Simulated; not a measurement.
# Ga2Tm, PBE: a self-consistent calculation at fixed positions

Program: an electronic-structure code (development build), plane waves with its own PAW datasets. The cell is a known structure type with other elements put in, then strained and with its atoms displaced. It was generated, and needn't be a real material.

## Input

Lengths are in Å, energies in eV and positions fractional. Keys for the starting density, mixing and convergence are left out.

```yaml
crystal:
  lattice:
    - [0.001502, 3.653063, 0.009333]
    - [3.661077, 0.001502, -0.003327]
    - [1.835351, 1.815891, -4.459249]
  atoms:
    - { symbol: Ga, position: [0.366486, 0.349568, 0.258667] }
    - { symbol: Ga, position: [0.640867, 0.631886, 0.624569] }
    - { symbol: Tm, position: [0.931073, 0.918775, 0.011908] }
kpoints:
  mp_grid: { grid: [5, 5, 4], shift: [0.0, 0.0, 0.0] }
magnetization:
  spin_polarized: false
scf:
  occupations: { method: fermi_dirac }
  lower_state_search: "off"
hamiltonian:
  pseudopotentials: { kind: paw }
  xc: pbe
basis:
  ecutwfc: 420
```

## Result

- Free energy: -20477.5460 eV per cell, -6825.8487 eV per atom (its zero depends on the PAW datasets)
- Energy extrapolated to zero smearing: -20477.3899 eV per cell
- Valence electrons: 49
- k-points at the start of the run: 51
- Spin: not polarised

Electrons near each atom are the smooth valence density's integral over a sphere (radii in Å: Ga 1.40, Tm 1.40). The spheres may overlap, only waves up to 11 Å⁻¹ are summed, and the values aren't ionic charges.

| Atom | Electrons |
|---|---|
| Ga 1 | 12.09 |
| Ga 2 | 11.95 |
| Tm 3 | 21.10 |

Long-wave Fourier components of the smooth valence density, as the integral over the cell of the density times exp(-iG·r), in electrons:

| h k l | d, Å | Re | Im |
|---|---|---|---|
| 0 0 1 | 4.462 | 10.6 | -4.68 |
| 0 1 1 | 3.389 | 7.36 | 3.53 |
| 1 0 0 | 3.387 | 2.67 | 7.42 |
| 0 1 0 | 3.385 | 2.45 | 7.58 |
| 1 0 1 | 3.375 | 7.99 | 3.12 |
| 1 1 1 | 2.587 | 24.1 | 17.2 |
| 1 -1 0 | 2.585 | 30.8 | -2.45 |
| 1 0 -1 | 2.312 | 25.2 | 0.80 |
| 0 1 2 | 2.311 | 23.1 | 15.6 |
| 0 1 -1 | 2.307 | 25.1 | 2.76 |
| 1 0 2 | 2.301 | 24.3 | 13.7 |
| 1 -1 -1 | 2.241 | 7.72 | 2.47 |
| 1 1 0 | 2.240 | 4.98 | 10.3 |
| 1 1 2 | 2.236 | 2.42 | 2.77 |

This state isn't known to be the ground state. Spin polarisation was switched off, and a magnetic state may lie much lower.
